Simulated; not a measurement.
# Cu4Ni4Sb8, revPBE: a self-consistent calculation at fixed positions

Program: an electronic-structure code (development build), plane waves with its own PAW datasets. The cell is a slab in vacuum. It was generated, and needn't be a real material.

## Input

Lengths are in Å, energies in eV and positions fractional. Keys for the starting density, mixing and convergence are left out.

```yaml
crystal:
  lattice:
    - [4.111736, 0.0, 0.0]
    - [-0.079083, -5.163855, 0.0]
    - [0.0, 0.0, 23.013625]
  atoms:
    - { symbol: Cu, position: [0.945249, 0.991337, 0.026611] }
    - { symbol: Cu, position: [0.385284, 0.025656, 0.17743] }
    - { symbol: Cu, position: [0.878148, 0.053059, 0.337709] }
    - { symbol: Cu, position: [0.304568, 0.124591, 0.492925] }
    - { symbol: Ni, position: [0.902424, 0.550896, 0.024338] }
    - { symbol: Ni, position: [0.305022, 0.533892, 0.180341] }
    - { symbol: Ni, position: [0.900293, 0.474713, 0.342544] }
    - { symbol: Ni, position: [0.337848, 0.576706, 0.496789] }
    - { symbol: Sb, position: [0.882353, 0.272434, 0.114257] }
    - { symbol: Sb, position: [0.311989, 0.294049, 0.293067] }
    - { symbol: Sb, position: [0.85393, 0.316368, 0.44746] }
    - { symbol: Sb, position: [0.355436, 0.292954, 0.594481] }
    - { symbol: Sb, position: [0.459509, 0.765857, 0.081371] }
    - { symbol: Sb, position: [0.824798, 0.737308, 0.232123] }
    - { symbol: Sb, position: [0.372736, 0.779031, 0.39207] }
    - { symbol: Sb, position: [0.833051, 0.808663, 0.515946] }
kpoints:
  mp_grid: { grid: [5, 4, 1], shift: [0.0, 0.0, 0.0] }
magnetization:
  spin_polarized: false
scf:
  occupations: { method: fermi_dirac, width: 0.0114 }
  lower_state_search: "off"
hamiltonian:
  pseudopotentials: { kind: paw }
  xc: revpbe
basis:
  ecutwfc: 420
```

## Result

- Free energy: -101809.6075 eV per cell, -6363.1005 eV per atom (its zero depends on the PAW datasets)
- Energy extrapolated to zero smearing: -101809.6048 eV per cell
- Valence electrons: 268
- k-points at the start of the run: 11
- Spin: not polarised

Electrons near each atom are the smooth valence density's integral over a sphere (radii in Å: Cu 1.40, Ni 1.38, Sb 1.40). The spheres may overlap, only waves up to 11 Å⁻¹ are summed, and the values aren't ionic charges.

| Atom | Electrons |
|---|---|
| Cu 1 | 18.54 |
| Cu 2 | 18.54 |
| Cu 3 | 18.80 |
| Cu 4 | 18.99 |
| Ni 5 | 17.51 |
| Ni 6 | 17.67 |
| Ni 7 | 18.00 |
| Ni 8 | 18.03 |
| Sb 9 | 13.13 |
| Sb 10 | 13.22 |
| Sb 11 | 13.27 |
| Sb 12 | 12.96 |
| Sb 13 | 13.17 |
| Sb 14 | 13.09 |
| Sb 15 | 13.05 |
| Sb 16 | 13.22 |

Long-wave Fourier components of the smooth valence density, as the integral over the cell of the density times exp(-iG·r), in electrons:

| h k l | d, Å | Re | Im |
|---|---|---|---|
| 0 0 1 | 23.014 | -35.1 | -122 |
| 0 0 2 | 11.507 | 49.3 | -20.2 |
| 0 0 3 | 7.671 | -16.3 | -25.1 |
| 0 0 4 | 5.753 | 25.4 | -25.5 |
| 0 1 0 | 5.164 | -5.56 | -5.15 |
| 0 1 1 | 5.039 | 9.05 | 22.1 |
| 0 1 -1 | 5.039 | 4.51 | 19.2 |
| 0 1 2 | 4.711 | 5.98 | 5.97 |
| 0 1 -2 | 4.711 | -2.32 | 8.91 |
| 0 0 5 | 4.603 | -5.68 | 7.42 |
| 0 1 3 | 4.284 | 8.28 | -9.35 |
| 0 1 -3 | 4.284 | -7.32 | -1.80 |
| 1 0 0 | 4.111 | 17.1 | -13.1 |
| 1 0 1 | 4.047 | 19.6 | 12.9 |

This state isn't known to be the ground state. Spin polarisation was switched off, and a magnetic state may lie much lower.
